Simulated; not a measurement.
# I2Ba2H2, a composed functional: a self-consistent calculation at fixed positions

Program: an electronic-structure code (development build), plane waves with its own PAW datasets. The cell is strained, with displaced atoms. It was generated, and needn't be a real material.

## Input

Lengths are in Å, energies in eV and positions fractional. Keys for the starting density, mixing and convergence are left out.

```yaml
crystal:
  lattice:
    - [4.774739, -0.028284, 0.036526]
    - [-0.028284, 4.575906, -0.04904]
    - [0.06004, -0.08061, 7.748249]
  atoms:
    - { symbol: I, position: [0.243443, 0.241488, 0.66311] }
    - { symbol: I, position: [0.745015, 0.752133, 0.340812] }
    - { symbol: Ba, position: [0.244227, 0.244847, 0.167775] }
    - { symbol: Ba, position: [0.755139, 0.736891, 0.827394] }
    - { symbol: H, position: [0.745065, 0.26538, 0.005277] }
    - { symbol: H, position: [0.243715, 0.748851, 0.001841] }
kpoints:
  mp_grid: { grid: [2, 2, 1], shift: [0, 0, 0] }
magnetization:
  spin_polarized: false
scf:
  occupations: { method: fermi_dirac }
hamiltonian:
  pseudopotentials: { kind: paw }
  xc:
    exchange: pbe
    correlation: pbe
    exx: { coeff: 0.297, omega: 0.114 }
basis:
  ecutwfc: 420
```

## Result

The hybrid ran on the mesh above. Its free energy and density were then corrected to a 4×4×3 mesh, by adding the change that a PBE run showed between the two meshes.

- Free energy: -26987.6001 eV per cell, -4497.9334 eV per atom (its zero depends on the PAW datasets)
- Valence electrons: 56
- k-points at the start of the run: 4
- Spin: not polarised

Electrons near each atom are the smooth valence density's integral over a sphere (radii in Å: I 1.40, Ba 1.40, H 0.66). The spheres may overlap, only waves up to 11 Å⁻¹ are summed, and the values aren't ionic charges.

| Atom | Electrons |
|---|---|
| I 1 | 15.17 |
| I 2 | 15.17 |
| Ba 3 | 7.33 |
| Ba 4 | 7.33 |
| H 5 | 0.64 |
| H 6 | 0.64 |

Long-wave Fourier components of the smooth valence density, as its integral over the cell times exp(-iG·r), in electrons:

| h k l | d, Å | Re | Im |
|---|---|---|---|
| 0 0 1 | 7.746 | -6.59 | 0.27 |
| 1 0 0 | 4.774 | 0.57 | 0.01 |
| 0 1 0 | 4.575 | 0.49 | 0.01 |
| 1 0 1 | 4.092 | 12.3 | 0.35 |
| 1 0 -1 | 4.037 | -12.1 | -1.17 |
| 0 1 -1 | 3.976 | -12.8 | -0.33 |
| 0 1 1 | 3.904 | 11.4 | -0.49 |
| 0 0 2 | 3.873 | -14.2 | 0.02 |
| 1 -1 0 | 3.323 | 28.3 | -0.22 |
| 1 1 0 | 3.284 | -27.9 | -1.71 |
| 1 -1 1 | 3.083 | -8.38 | -0.29 |
| 1 0 2 | 3.030 | -24.4 | -0.41 |
| 1 1 -1 | 3.028 | 8.51 | 0.57 |
| 1 -1 -1 | 3.026 | -9.99 | -0.70 |

This state isn't known to be the ground state.
